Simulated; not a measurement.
# Lu2O6B2, a composed functional: a self-consistent calculation at fixed positions

Program: an electronic-structure code (development build), plane waves with its own PAW datasets. The cell is a slab in vacuum. It was generated, and needn't be a real material.

## Input

Lengths are in Å, energies in eV and positions fractional. Keys for the starting density, mixing and convergence are left out.

```yaml
crystal:
  lattice:
    - [5.080268, 0.0, 0.0]
    - [2.629453, 4.360377, 0.0]
    - [0.0, 0.0, 21.18535678]
  atoms:
    - { symbol: Lu, position: [0.973269, 0.954087, 0.40122053] }
    - { symbol: Lu, position: [0.309187, 0.290216, 0.51865147] }
    - { symbol: O, position: [0.684952, 0.213936, 0.59172999] }
    - { symbol: O, position: [0.956286, 0.638248, 0.59600936] }
    - { symbol: O, position: [0.240318, 0.93134, 0.59256638] }
    - { symbol: O, position: [0.902283, 0.328975, 0.4651384] }
    - { symbol: O, position: [0.646591, 0.900703, 0.45715371] }
    - { symbol: O, position: [0.345905, 0.624749, 0.46104481] }
    - { symbol: B, position: [0.963183, 0.949946, 0.59877947] }
    - { symbol: B, position: [0.638954, 0.594387, 0.46504794] }
kpoints:
  mp_grid: { grid: [4, 4, 1], shift: [0.0, 0.5, 0.0] }
magnetization:
  spin_polarized: false
scf:
  occupations: { method: gaussian, width: 0.0439 }
  lower_state_search: "off"
hamiltonian:
  pseudopotentials: { kind: paw }
  xc: { exchange: b88, correlation: pbe }
efield:
  axis: 3
  dipole_correction: true
basis:
  ecutwfc: 420
```

## Result

- Free energy: -33264.6614 eV per cell, -3326.4661 eV per atom (its zero depends on the PAW datasets)
- Energy extrapolated to zero smearing: -33264.6574 eV per cell
- Valence electrons: 92
- k-points at the start of the run: 8
- Spin: not polarised

Electrons near each atom are the smooth valence density's integral over a sphere (radii in Å: Lu 1.40, O 0.95, B 1.15). The spheres may overlap, only waves up to 11 Å⁻¹ are summed, and the values aren't ionic charges.

| Atom | Electrons |
|---|---|
| Lu 1 | 22.81 |
| Lu 2 | 22.84 |
| O 3 | 5.74 |
| O 4 | 5.51 |
| O 5 | 5.70 |
| O 6 | 5.94 |
| O 7 | 5.75 |
| O 8 | 5.88 |
| B 9 | 4.68 |
| B 10 | 4.68 |

Long-wave Fourier components of the smooth valence density, as its integral over the cell times exp(-iG·r), in electrons:

| h k l | d, Å | Re | Im |
|---|---|---|---|
| 0 0 1 | 21.185 | -82.1 | -4.67 |
| 0 0 2 | 10.593 | 56.6 | 7.37 |
| 0 0 3 | 7.062 | -25.5 | -7.47 |
| 0 0 4 | 5.296 | -0.52 | 5.57 |
| 1 1 0 | 4.429 | 6.53 | 18.6 |
| 0 1 0 | 4.360 | 15.1 | -9.05 |
| 1 0 0 | 4.351 | 14.5 | -9.74 |
| 1 1 1 | 4.335 | -1.08 | -26.9 |
| 1 1 -1 | 4.335 | -4.24 | -6.04 |
| 0 1 1 | 4.271 | -5.32 | 1.56 |
| 0 1 -1 | 4.271 | -16.3 | 19.2 |
| 1 0 1 | 4.261 | -5.64 | 1.98 |
| 1 0 -1 | 4.261 | -14.3 | 19.1 |
| 0 0 5 | 4.237 | 14.3 | -2.77 |

This state isn't known to be the ground state.
